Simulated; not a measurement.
# Cs2CoO6W, r2SCAN with spin-orbit coupling: a self-consistent calculation at fixed positions

Program: an electronic-structure code (development build), plane waves with its own PAW datasets. The cell is a known structure type with other elements put in, at an estimated volume. It was generated, and needn't be a real material.

## Input

Lengths are in Å, energies in eV and positions fractional. Keys for the starting density, mixing and convergence are left out.

```yaml
crystal:
  lattice:
    - [0.0, 4.202387, 4.202387]
    - [4.202387, 0.0, 4.202387]
    - [4.202387, 4.202387, 0.0]
  atoms:
    - { symbol: Cs, position: [0.25, 0.25, 0.25] }
    - { symbol: Cs, position: [0.75, 0.75, 0.75] }
    - { symbol: Co, position: [0.0, 0.0, 0.0] }
    - { symbol: O, position: [0.7375, 0.2625, 0.2625] }
    - { symbol: O, position: [0.2625, 0.7375, 0.2625] }
    - { symbol: O, position: [0.2625, 0.7375, 0.7375] }
    - { symbol: O, position: [0.7375, 0.2625, 0.7375] }
    - { symbol: O, position: [0.2625, 0.2625, 0.7375] }
    - { symbol: O, position: [0.7375, 0.7375, 0.2625] }
    - { symbol: W, position: [0.5, 0.5, 0.5] }
kpoints:
  mp_grid: { grid: [4, 4, 4], shift: [0.0, 0.0, 0.0] }
magnetization:
  noncollinear: true
  spin_orbit: true
scf:
  occupations: { method: cold, width: 0.0395 }
hamiltonian:
  pseudopotentials: { kind: paw_fr }
  xc: r2scan
basis:
  ecutwfc: 500
```

## Result

- Free energy: -30258.3096 eV per cell, -3025.8310 eV per atom (its zero depends on the PAW datasets)
- Energy extrapolated to zero smearing: -30258.3091 eV per cell
- Valence electrons: 85
- k-points at the start of the run: 8
- Spin: spinor wavefunctions, with every site's spin moment under 0.01 μB

Electrons near each atom are the smooth valence density's integral over a sphere (radii in Å: Cs 1.40, Co 1.39, O 0.95, W 1.40). The spheres may overlap, only waves up to 11 Å⁻¹ are summed, and the values aren't ionic charges.

| Atom | Electrons |
|---|---|
| Cs 1 | 6.78 |
| Cs 2 | 6.78 |
| Co 3 | 15.94 |
| O 4 | 5.60 |
| O 5 | 5.60 |
| O 6 | 5.60 |
| O 7 | 5.60 |
| O 8 | 5.60 |
| O 9 | 5.60 |
| W 10 | 12.79 |

Long-wave Fourier components of the smooth valence density, as its integral over the cell times exp(-iG·r), in electrons:

| h k l | d, Å | Re | Im |
|---|---|---|---|
| 0 0 1 | 4.853 | 1.79 | 0.00 |
| 0 1 0 | 4.853 | 1.79 | 0.00 |
| 1 0 0 | 4.853 | 1.79 | 0.00 |
| 1 1 1 | 4.853 | 1.79 | 0.00 |
| 0 1 1 | 4.202 | 24.0 | 0.00 |
| 1 0 1 | 4.202 | 24.0 | 0.00 |
| 1 1 0 | 4.202 | 24.0 | 0.00 |
| 0 1 -1 | 2.971 | 16.4 | 0.00 |
| 1 0 -1 | 2.971 | 16.4 | 0.00 |
| 1 1 2 | 2.971 | 16.4 | 0.00 |
| 1 2 1 | 2.971 | 16.4 | 0.00 |
| 1 -1 0 | 2.971 | 16.4 | 0.00 |
| 2 1 1 | 2.971 | 16.4 | 0.00 |
| 0 1 2 | 2.534 | 6.15 | 0.00 |

This state isn't known to be the ground state.
